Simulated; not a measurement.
# KLaO2, r2SCAN: a self-consistent calculation at fixed positions

Program: an electronic-structure code (development build), plane waves with its own PAW datasets. The cell matches entry 1534369 of the Crystallography Open Database, at 0.984 times its volume per atom.

## Input

Lengths are in Å, energies in eV and positions fractional. Keys for the starting density, mixing and convergence are left out.

```yaml
crystal:
  lattice:
    - [3.680191, 0.0, 0.0]
    - [-1.840095, 3.187145, 0.0]
    - [-1.840095, 1.062382, 6.20328]
  atoms:
    - { symbol: K, position: [0.0, 0.0, 0.0] }
    - { symbol: La, position: [0.5, 0.5, 0.5] }
    - { symbol: O, position: [0.24, 0.76, 0.72] }
    - { symbol: O, position: [0.76, 0.24, 0.28] }
kpoints:
  mp_grid: { grid: [6, 6, 3], shift: [0.5, 0.5, 0.0] }
magnetization:
  spin_polarized: false
scf:
  occupations: { method: fermi_dirac }
  lower_state_search: "off"
hamiltonian:
  pseudopotentials: { kind: paw }
  xc: r2scan
basis:
  ecutwfc: 500
```

## Result

- Free energy: -8950.3270 eV per cell, -2237.5817 eV per atom (its zero depends on the PAW datasets)
- Energy extrapolated to zero smearing: -8950.3270 eV per cell
- Valence electrons: 32
- k-points at the start of the run: 33
- Spin: not polarised

Electrons near each atom are the smooth valence density's integral over a sphere (radii in Å: K 1.40, La 1.40, O 0.95). The spheres may overlap, only waves up to 11 Å⁻¹ are summed, and the values aren't ionic charges.

| Atom | Electrons |
|---|---|
| K 1 | 7.91 |
| La 2 | 8.20 |
| O 3 | 5.64 |
| O 4 | 5.64 |

Long-wave Fourier components of the smooth valence density, as its integral over the cell times exp(-iG·r), in electrons:

| h k l | d, Å | Re | Im |
|---|---|---|---|
| 0 0 1 | 6.203 | -2.87 | 0.00 |
| 1 0 0 | 3.141 | 1.56 | 0.00 |
| 1 -1 -1 | 3.141 | 1.56 | 0.00 |
| 0 1 0 | 3.141 | 1.56 | 0.00 |
| 0 0 2 | 3.102 | 0.75 | 0.00 |
| 1 -1 0 | 3.015 | -0.03 | 0.00 |
| 0 1 1 | 3.015 | -0.03 | 0.00 |
| 1 0 -1 | 3.015 | -0.03 | 0.00 |
| 1 0 1 | 2.629 | 15.7 | 0.00 |
| 1 -1 -2 | 2.629 | 15.7 | 0.00 |
| 0 1 -1 | 2.629 | 15.7 | 0.00 |
| 1 -1 1 | 2.421 | 3.77 | 0.00 |
| 0 1 2 | 2.421 | 3.77 | 0.00 |
| 1 0 -2 | 2.421 | 3.77 | 0.00 |

This state isn't known to be the ground state.
